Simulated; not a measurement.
# Cu2Si2Sc2I2Sr4N2, PBE: a self-consistent calculation at fixed positions

Program: an electronic-structure code (development build), plane waves with its own PAW datasets. The cell is a stack of two films. It was generated, and needn't be a real material.

## Input

Lengths are in Å, energies in eV and positions fractional. Keys for the starting density, mixing and convergence are left out.

```yaml
crystal:
  lattice:
    - [3.952067, 0.003935, -0.003804]
    - [-1.979438, -3.430929, -0.002398]
    - [-0.022185, 0.028957, 22.981302]
  atoms:
    - { symbol: Cu, position: [0.186562, 0.880325, 0.044784] }
    - { symbol: Cu, position: [0.93819, 0.26878, 0.189389] }
    - { symbol: Si, position: [0.21773, 0.978532, 0.189206] }
    - { symbol: Si, position: [0.874026, 0.285835, 0.033646] }
    - { symbol: Sc, position: [0.582828, 0.648039, 0.256776] }
    - { symbol: Sc, position: [0.58512, 0.631974, 0.115849] }
    - { symbol: I, position: [0.890666, 0.177195, 0.364077] }
    - { symbol: I, position: [0.21247, 0.774119, 0.707587] }
    - { symbol: Sr, position: [0.859041, 0.119003, 0.595682] }
    - { symbol: Sr, position: [0.241761, 0.802728, 0.923386] }
    - { symbol: Sr, position: [0.228809, 0.780824, 0.476279] }
    - { symbol: Sr, position: [0.621514, 0.568145, 0.808008] }
    - { symbol: "N", position: [0.584012, 0.513646, 0.53902] }
    - { symbol: "N", position: [0.863082, 0.127063, 0.873773] }
kpoints:
  mp_grid: { grid: [5, 5, 1], shift: [0.0, 0.0, 0.5] }
magnetization:
  spin_polarized: false
scf:
  occupations: { method: fermi_dirac }
  lower_state_search: "off"
hamiltonian:
  pseudopotentials: { kind: paw }
  xc: pbe
basis:
  ecutwfc: 420
```

## Result

- Free energy: -48772.8552 eV per cell, -3483.7754 eV per atom (its zero depends on the PAW datasets)
- Energy extrapolated to zero smearing: -48772.7950 eV per cell
- Valence electrons: 152
- k-points at the start of the run: 13
- Spin: not polarised

Electrons near each atom are the smooth valence density's integral over a sphere (radii in Å: Cu 1.40, Si 1.40, Sc 1.40, I 1.40, Sr 1.40, N 1.02). The spheres may overlap, only waves up to 11 Å⁻¹ are summed, and the values aren't ionic charges.

| Atom | Electrons |
|---|---|
| Cu 1 | 18.96 |
| Cu 2 | 19.16 |
| Si 3 | 4.09 |
| Si 4 | 3.63 |
| Sc 5 | 9.56 |
| Sc 6 | 9.61 |
| I 7 | 15.16 |
| I 8 | 15.23 |
| Sr 9 | 8.13 |
| Sr 10 | 8.20 |
| Sr 11 | 8.10 |
| Sr 12 | 8.17 |
| N 13 | 4.65 |
| N 14 | 4.67 |

Long-wave Fourier components of the smooth valence density, as its integral over the cell times exp(-iG·r), in electrons:

| h k l | d, Å | Re | Im |
|---|---|---|---|
| 0 0 1 | 22.981 | 15.7 | -19.2 |
| 0 0 2 | 11.491 | -7.55 | -18.0 |
| 0 0 3 | 7.660 | -4.72 | -8.25 |
| 0 0 4 | 5.745 | 0.35 | 2.17 |
| 0 0 5 | 4.596 | 4.43 | -1.20 |
| 0 0 6 | 3.830 | 2.35 | -40.5 |
| 0 1 0 | 3.429 | 9.07 | 12.3 |
| 1 -1 0 | 3.427 | -16.0 | 11.9 |
| 1 0 0 | 3.421 | 20.6 | -3.35 |
| 0 1 -1 | 3.393 | 24.8 | 9.48 |
| 0 1 1 | 3.390 | -15.6 | 12.8 |
| 1 -1 -1 | 3.390 | -21.5 | -7.17 |
| 1 -1 1 | 3.389 | 19.5 | -20.7 |
| 1 0 -1 | 3.385 | -13.1 | -1.60 |

This state isn't known to be the ground state.
